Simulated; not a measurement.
# Co3Ti, a composed functional: a self-consistent calculation at fixed positions

Program: an electronic-structure code (development build), plane waves with its own PAW datasets. The cell is strained, with displaced atoms. It was generated, and needn't be a real material.

## Input

Lengths are in Å, energies in eV and positions fractional. Keys for the starting density, mixing and convergence are left out.

```yaml
crystal:
  lattice:
    - [3.524735, 0.030804, 0.014971]
    - [0.030804, 3.643465, -0.10492]
    - [0.014971, -0.10492, 3.442783]
  atoms:
    - { symbol: Co, position: [0.008666, 0.491397, 0.482088] }
    - { symbol: Co, position: [0.49613, 0.00222, 0.479017] }
    - { symbol: Co, position: [0.46149, 0.523518, 0.00547] }
    - { symbol: Ti, position: [0.002531, 0.996505, 0.026726] }
kpoints:
  mp_grid: { grid: [5, 5, 5], shift: [0.5, 0.0, 0.5] }
magnetization:
  spin_polarized: false
scf:
  occupations: { method: fermi_dirac }
  lower_state_search: "off"
hamiltonian:
  pseudopotentials: { kind: paw }
  xc:
    exchange: { pbe: { weight: 1.0, kappa: 1.253, mu: 0.255 } }
    correlation: lyp
basis:
  ecutwfc: 420
```

## Result

- Free energy: -17947.8909 eV per cell, -4486.9727 eV per atom (its zero depends on the PAW datasets)
- Energy extrapolated to zero smearing: -17947.8075 eV per cell
- Valence electrons: 63
- k-points at the start of the run: 63
- Spin: not polarised

Electrons near each atom are the smooth valence density's integral over a sphere (radii in Å: Co 1.39, Ti 1.40). The spheres may overlap, only waves up to 11 Å⁻¹ are summed, and the values aren't ionic charges.

| Atom | Electrons |
|---|---|
| Co 1 | 17.26 |
| Co 2 | 17.27 |
| Co 3 | 17.26 |
| Ti 4 | 11.63 |

Long-wave Fourier components of the smooth valence density, as its integral over the cell times exp(-iG·r), in electrons:

| h k l | d, Å | Re | Im |
|---|---|---|---|
| 0 1 0 | 3.638 | -5.18 | 1.29 |
| 1 0 0 | 3.524 | -4.97 | -4.49 |
| 0 0 1 | 3.438 | -5.27 | -5.15 |
| 0 1 -1 | 2.576 | -5.11 | 3.57 |
| 1 1 0 | 2.554 | -5.22 | 1.00 |
| 1 -1 0 | 2.509 | -5.93 | 4.91 |
| 1 0 1 | 2.473 | -5.10 | -2.38 |
| 1 0 -1 | 2.450 | -4.66 | -1.48 |
| 0 1 1 | 2.428 | -5.05 | 1.68 |
| 1 1 -1 | 2.085 | 34.5 | -0.17 |
| 1 -1 1 | 2.075 | 33.8 | 4.12 |
| 1 1 1 | 2.017 | 33.5 | 2.24 |
| 1 -1 -1 | 1.982 | 32.0 | 1.55 |
| 0 2 0 | 1.819 | 30.1 | -1.66 |

This state isn't known to be the ground state.
